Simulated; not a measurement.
# ErCu5, PBE: a self-consistent calculation at fixed positions

Program: an electronic-structure code (development build), plane waves with its own PAW datasets. The cell is a known structure type with other elements put in, then strained and with its atoms displaced. It was generated, and needn't be a real material.

## Input

Lengths are in Å, energies in eV and positions fractional. Keys for the starting density, mixing and convergence are left out.

```yaml
crystal:
  lattice:
    - [5.147298, -0.010095, 0.036455]
    - [-2.582391, 4.438855, -0.013843]
    - [0.029517, 0.004099, 4.095771]
  atoms:
    - { symbol: Er, position: [0.029853, 0.013994, 0.995076], spin: 3.0 }
    - { symbol: Cu, position: [0.331435, 0.666438, 0.984886], spin: 1.0 }
    - { symbol: Cu, position: [0.695332, 0.340405, 0.969577], spin: 1.0 }
    - { symbol: Cu, position: [0.499307, 0.985642, 0.487362], spin: 1.0 }
    - { symbol: Cu, position: [0.531881, 0.517617, 0.529703], spin: 1.0 }
    - { symbol: Cu, position: [0.995832, 0.491845, 0.513843], spin: 1.0 }
kpoints:
  mp_grid: { grid: [4, 4, 5], shift: [0.0, 0.5, 0.0] }
magnetization:
  spin_polarized: true
  magnetic_field: 5.64
scf:
  occupations: { method: fermi_dirac }
hamiltonian:
  pseudopotentials: { kind: paw }
  xc: pbe
basis:
  ecutwfc: 420
```

## Result

- Free energy: -45213.9768 eV per cell, -7535.6628 eV per atom (its zero depends on the PAW datasets)
- Energy extrapolated to zero smearing: -45213.8691 eV per cell
- Valence electrons: 117
- k-points at the start of the run: 40
- Spin: collinear
- Total spin moment of the cell: about 2.6 μB

Electrons near each atom are the smooth valence density's integral over a sphere (radii in Å: Er 1.40, Cu 1.40). The spheres may overlap, only waves up to 11 Å⁻¹ are summed, and the values aren't ionic charges. The spin moments are the program's own, from other spheres that don't overlap.

| Atom | Electrons | Spin moment, μB |
|---|---|---|
| Er 1 | 19.88 | 2.54 |
| Cu 2 | 18.64 | 0.00 |
| Cu 3 | 18.69 | 0.00 |
| Cu 4 | 18.66 | 0.00 |
| Cu 5 | 18.65 | 0.00 |
| Cu 6 | 18.72 | 0.00 |

Long-wave Fourier components of the smooth valence density, as its integral over the cell times exp(-iG·r), in electrons:

| h k l | d, Å | Re | Im |
|---|---|---|---|
| 1 -1 0 | 4.459 | -17.9 | -0.23 |
| 1 0 0 | 4.444 | -12.8 | 1.56 |
| 0 1 0 | 4.434 | -16.4 | 1.32 |
| 0 0 1 | 4.096 | 0.81 | 8.35 |
| 1 -1 1 | 3.034 | 14.4 | 0.04 |
| 1 0 1 | 3.032 | 14.5 | -6.48 |
| 0 1 1 | 3.011 | 14.8 | -9.80 |
| 0 1 -1 | 3.005 | 12.7 | 3.93 |
| 1 -1 -1 | 2.999 | 11.6 | -1.22 |
| 1 0 -1 | 2.992 | 18.2 | -3.64 |
| 2 -1 0 | 2.573 | 25.7 | -4.80 |
| 1 -2 0 | 2.568 | 26.5 | -0.20 |
| 1 1 0 | 2.559 | 24.9 | -12.7 |
| 2 -2 0 | 2.229 | 38.7 | -6.04 |

This state isn't known to be the ground state. An open f shell has many self-consistent states, and a run often ends in a higher one.
